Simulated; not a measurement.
# Rb2F6Ge, PBE: a self-consistent calculation at fixed positions

Program: an electronic-structure code (development build), plane waves with its own PAW datasets. The cell is strained, with displaced atoms. It was generated, and needn't be a real material.

## Input

Lengths are in Å, energies in eV and positions fractional. Keys for the starting density, mixing and convergence are left out.

```yaml
crystal:
  lattice:
    - [5.759277, 0.007914, -0.003588]
    - [-2.872784, 4.986312, 0.004008]
    - [-0.002953, 0.002104, 4.744909]
  atoms:
    - { symbol: Rb, position: [0.333359, 0.67616, 0.684578] }
    - { symbol: Rb, position: [0.668083, 0.348612, 0.313622] }
    - { symbol: F, position: [0.14599, 0.860971, 0.223454] }
    - { symbol: F, position: [0.162888, 0.300539, 0.203736] }
    - { symbol: F, position: [0.705019, 0.864434, 0.232874] }
    - { symbol: F, position: [0.847286, 0.143111, 0.769938] }
    - { symbol: F, position: [0.274091, 0.140611, 0.794047] }
    - { symbol: F, position: [0.848724, 0.724395, 0.792796] }
    - { symbol: Ge, position: [0.992953, 0.001291, 0.000595] }
kpoints:
  mp_grid: { grid: [4, 4, 4], shift: [0.5, 0.5, 0.5] }
magnetization:
  spin_polarized: false
scf:
  occupations: { method: cold, width: 0.174 }
  lower_state_search: "off"
hamiltonian:
  pseudopotentials: { kind: paw }
  xc: pbe
basis:
  ecutwfc: 420
```

## Result

- Free energy: -15687.1785 eV per cell, -1743.0198 eV per atom (its zero depends on the PAW datasets)
- Energy extrapolated to zero smearing: -15687.1785 eV per cell
- Valence electrons: 74
- k-points at the start of the run: 32
- Spin: not polarised

Electrons near each atom are the smooth valence density's integral over a sphere (radii in Å: Rb 1.40, F 0.96, Ge 1.40). The spheres may overlap, only waves up to 11 Å⁻¹ are summed, and the values aren't ionic charges.

| Atom | Electrons |
|---|---|
| Rb 1 | 7.47 |
| Rb 2 | 7.46 |
| F 3 | 6.76 |
| F 4 | 6.77 |
| F 5 | 6.75 |
| F 6 | 6.76 |
| F 7 | 6.82 |
| F 8 | 6.82 |
| Ge 9 | 16.00 |

Long-wave Fourier components of the smooth valence density, as its integral over the cell times exp(-iG·r), in electrons:

| h k l | d, Å | Re | Im |
|---|---|---|---|
| 1 0 0 | 4.994 | 17.2 | 0.23 |
| 0 1 0 | 4.990 | 18.5 | 0.42 |
| 1 -1 0 | 4.982 | 18.6 | 1.06 |
| 0 0 1 | 4.745 | 14.3 | -0.22 |
| 1 0 -1 | 3.441 | 14.1 | -1.74 |
| 0 1 1 | 3.440 | 12.9 | 0.15 |
| 1 0 1 | 3.439 | 14.5 | 0.05 |
| 1 -1 -1 | 3.439 | 16.8 | -0.11 |
| 0 1 -1 | 3.437 | 14.6 | -2.00 |
| 1 -1 1 | 3.433 | 13.4 | -0.11 |
| 1 1 0 | 2.884 | 8.28 | 0.45 |
| 2 -1 0 | 2.880 | 8.02 | -0.50 |
| 1 -2 0 | 2.877 | 8.59 | 1.20 |
| 2 0 0 | 2.497 | -10.3 | -0.23 |

This state isn't known to be the ground state.
